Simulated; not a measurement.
# H2Co2Sr, r2SCAN0: a self-consistent calculation at fixed positions

Program: an electronic-structure code (development build), plane waves with its own PAW datasets. The cell is a known structure type with other elements put in, at an estimated volume. It was generated, and needn't be a real material.

## Input

Lengths are in Å, energies in eV and positions fractional. Keys for the starting density, mixing and convergence are left out.

```yaml
crystal:
  lattice:
    - [2.227546, 3.858218, 0.0]
    - [-2.227546, 3.858218, 0.0]
    - [0.0, 0.0, 4.648149]
  atoms:
    - { symbol: H, position: [0.3333, 0.3334, 0.0976], spin: 0.0 }
    - { symbol: H, position: [0.6667, 0.6666, 0.9024], spin: 0.0 }
    - { symbol: Co, position: [0.3333, 0.3334, 0.4589], spin: 3.0 }
    - { symbol: Co, position: [0.6667, 0.6666, 0.5411], spin: 3.0 }
    - { symbol: Sr, position: [0.0, 0.0, 0.0], spin: 0.0 }
kpoints:
  mp_grid: { grid: [5, 5, 4], shift: [0, 0, 0] }
magnetization:
  spin_polarized: true
scf:
  occupations: { method: gaussian, width: 0.1365 }
hamiltonian:
  pseudopotentials: { kind: paw }
  xc: r2scan0
basis:
  ecutwfc: 500
```

## Result

- Free energy: -13844.3467 eV per cell, -2768.8693 eV per atom (its zero depends on the PAW datasets)
- Energy extrapolated to zero smearing: -13844.3465 eV per cell
- Valence electrons: 46
- k-points at the start of the run: 33
- Spin: collinear
- Total spin moment of the cell: about 4.6 μB

Electrons near each atom are the smooth valence density's integral over a sphere (radii in Å: H 0.66, Co 1.39, Sr 1.40). The spheres may overlap, only waves up to 11 Å⁻¹ are summed, and the values aren't ionic charges. The spin moments are the program's own, from other spheres that don't overlap.

| Atom | Electrons | Spin moment, μB |
|---|---|---|
| H 1 | 0.67 | -0.02 |
| H 2 | 0.68 | 0.01 |
| Co 3 | 16.37 | 1.78 |
| Co 4 | 16.17 | 2.21 |
| Sr 5 | 7.99 | 0.01 |

Long-wave Fourier components of the smooth valence density, as its integral over the cell times exp(-iG·r), in electrons:

| h k l | d, Å | Re | Im |
|---|---|---|---|
| 0 0 1 | 4.648 | -20.2 | 0.01 |
| 0 1 0 | 3.858 | -8.86 | -0.15 |
| 1 0 0 | 3.858 | -8.83 | -0.15 |
| 1 1 0 | 3.858 | -8.83 | 0.15 |
| 0 1 1 | 2.969 | 9.63 | 0.13 |
| 0 1 -1 | 2.969 | 22.2 | 0.08 |
| 1 0 1 | 2.969 | 9.61 | 0.10 |
| 1 0 -1 | 2.969 | 22.3 | 0.09 |
| 1 1 1 | 2.969 | 22.3 | -0.09 |
| 1 1 -1 | 2.969 | 9.61 | -0.10 |
| 0 0 2 | 2.324 | 22.3 | -0.03 |
| 1 -1 0 | 2.228 | 25.0 | 0.01 |
| 1 2 0 | 2.228 | 25.0 | -0.01 |
| 2 1 0 | 2.228 | 24.9 | 0.00 |

This state isn't known to be the ground state.
